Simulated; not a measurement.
# Ag2, PBEsol: a self-consistent calculation at fixed positions

Program: an electronic-structure code (development build), plane waves with its own PAW datasets. The system is an isolated atom, molecule or cluster in a periodic box.

## Input

Lengths are in Å, energies in eV and positions fractional. Keys for the starting density, mixing and convergence are left out.

```yaml
crystal:
  lattice:
    - [10.467727, 0.0, 0.0]
    - [0.0, 12.871647, 0.0]
    - [0.0, 0.0, 10.339849]
  atoms:
    - { symbol: Ag, position: [0.981378, 0.528567, 0.575264] }
    - { symbol: Ag, position: [0.942325, 0.322835, 0.631056] }
kpoints:
  mp_grid: { grid: [1, 1, 1], shift: [0.0, 0.0, 0.0] }
magnetization:
  spin_polarized: false
scf:
  occupations: { method: fermi_dirac }
  lower_state_search: "off"
hamiltonian:
  pseudopotentials: { kind: paw }
  xc: pbesol
basis:
  ecutwfc: 420
```

## Result

- Free energy: -15040.1513 eV per cell, -7520.0757 eV per atom (its zero depends on the PAW datasets)
- Energy extrapolated to zero smearing: -15040.1512 eV per cell
- Valence electrons: 38
- k-points at the start of the run: 1
- Spin: not polarised

Electrons near each atom are the smooth valence density's integral over a sphere (radii in Å: Ag 1.40). The spheres may overlap, only waves up to 11 Å⁻¹ are summed, and the values aren't ionic charges.

| Atom | Electrons |
|---|---|
| Ag 1 | 17.85 |
| Ag 2 | 17.85 |

Long-wave Fourier components of the smooth valence density, as its integral over the cell times exp(-iG·r), in electrons:

| h k l | d, Å | Re | Im |
|---|---|---|---|
| 0 1 0 | 12.872 | -26.5 | -13.4 |
| 1 0 0 | 10.468 | 35.2 | 8.61 |
| 0 0 1 | 10.340 | -28.7 | 21.7 |
| 1 1 0 | 8.121 | -19.6 | -16.7 |
| 1 -1 0 | 8.121 | -30.1 | 6.97 |
| 0 1 1 | 8.061 | 31.3 | -5.73 |
| 0 1 -1 | 8.061 | 10.8 | 21.9 |
| 1 0 1 | 7.356 | -32.2 | 13.9 |
| 1 0 -1 | 7.356 | -21.2 | -26.1 |
| 0 2 0 | 6.436 | 5.81 | 7.86 |
| 1 1 1 | 6.387 | 28.5 | 1.66 |
| 1 1 -1 | 6.387 | 4.36 | 19.9 |
| 1 -1 1 | 6.387 | 16.9 | -20.3 |
| 1 -1 -1 | 6.387 | 29.5 | 13.2 |

This state isn't known to be the ground state.
